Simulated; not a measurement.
# IAs4N6K, r2SCAN: a self-consistent calculation at fixed positions

Program: an electronic-structure code (development build), plane waves with its own PAW datasets. The cell is a known structure type with other elements put in, then strained and with its atoms displaced. It was generated, and needn't be a real material.

## Input

Lengths are in Å, energies in eV and positions fractional. Keys for the starting density, mixing and convergence are left out.

```yaml
crystal:
  lattice:
    - [2.648117, 4.639864, -0.003726]
    - [-2.677073, 4.656581, -0.013559]
    - [0.017072, -0.017327, 9.353027]
  atoms:
    - { symbol: I, position: [0.030137, 0.962969, 0.989799] }
    - { symbol: As, position: [0.283645, 0.390159, 0.244542] }
    - { symbol: As, position: [0.689242, 0.670729, 0.194304] }
    - { symbol: As, position: [0.34659, 0.384134, 0.787106] }
    - { symbol: As, position: [0.690562, 0.627465, 0.797347] }
    - { symbol: "N", position: [0.516751, 0.497883, 0.326017] }
    - { symbol: "N", position: [0.512023, 0.979395, 0.323477] }
    - { symbol: "N", position: [0.005173, 0.502068, 0.350691] }
    - { symbol: "N", position: [0.015319, 0.546997, 0.692096] }
    - { symbol: "N", position: [0.498068, 0.007492, 0.656139] }
    - { symbol: "N", position: [0.530921, 0.5093, 0.680683] }
    - { symbol: K, position: [0.045657, 0.961805, 0.492724] }
kpoints:
  mp_grid: { grid: [4, 4, 2], shift: [0.5, 0.0, 0.5] }
magnetization:
  spin_polarized: false
scf:
  occupations: { method: fermi_dirac, width: 0.0219 }
  lower_state_search: "off"
hamiltonian:
  pseudopotentials: { kind: paw }
  xc: r2scan
basis:
  ecutwfc: 500
```

## Result

- Free energy: -30825.4705 eV per cell, -2568.7892 eV per atom (its zero depends on the PAW datasets)
- Energy extrapolated to zero smearing: -30825.4645 eV per cell
- Valence electrons: 116
- k-points at the start of the run: 16
- Spin: not polarised

Electrons near each atom are the smooth valence density's integral over a sphere (radii in Å: I 1.40, As 1.40, N 1.02, K 1.40). The spheres may overlap, only waves up to 11 Å⁻¹ are summed, and the values aren't ionic charges.

| Atom | Electrons |
|---|---|
| I 1 | 15.04 |
| As 2 | 15.31 |
| As 3 | 14.33 |
| As 4 | 14.94 |
| As 5 | 14.93 |
| N 6 | 4.76 |
| N 7 | 4.64 |
| N 8 | 4.98 |
| N 9 | 4.91 |
| N 10 | 4.39 |
| N 11 | 5.11 |
| K 12 | 7.83 |

Long-wave Fourier components of the smooth valence density, as its integral over the cell times exp(-iG·r), in electrons:

| h k l | d, Å | Re | Im |
|---|---|---|---|
| 0 0 1 | 9.353 | 6.66 | 0.92 |
| 0 0 2 | 4.676 | -36.3 | 6.97 |
| 1 1 0 | 4.648 | -8.23 | 2.92 |
| 0 1 0 | 4.633 | -21.8 | 10.2 |
| 1 0 0 | 4.608 | -7.38 | -2.58 |
| 1 1 -1 | 4.169 | 6.34 | -9.32 |
| 0 1 -1 | 4.160 | 1.96 | 6.94 |
| 1 1 1 | 4.156 | 5.68 | 4.55 |
| 0 1 1 | 4.143 | 3.74 | 2.47 |
| 1 0 1 | 4.136 | 3.66 | 0.52 |
| 1 0 -1 | 4.132 | 7.58 | 6.14 |
| 1 1 -2 | 3.303 | 37.0 | -7.49 |
| 0 1 -2 | 3.300 | 41.1 | 6.10 |
| 1 1 2 | 3.291 | 30.2 | -1.68 |

This state isn't known to be the ground state.
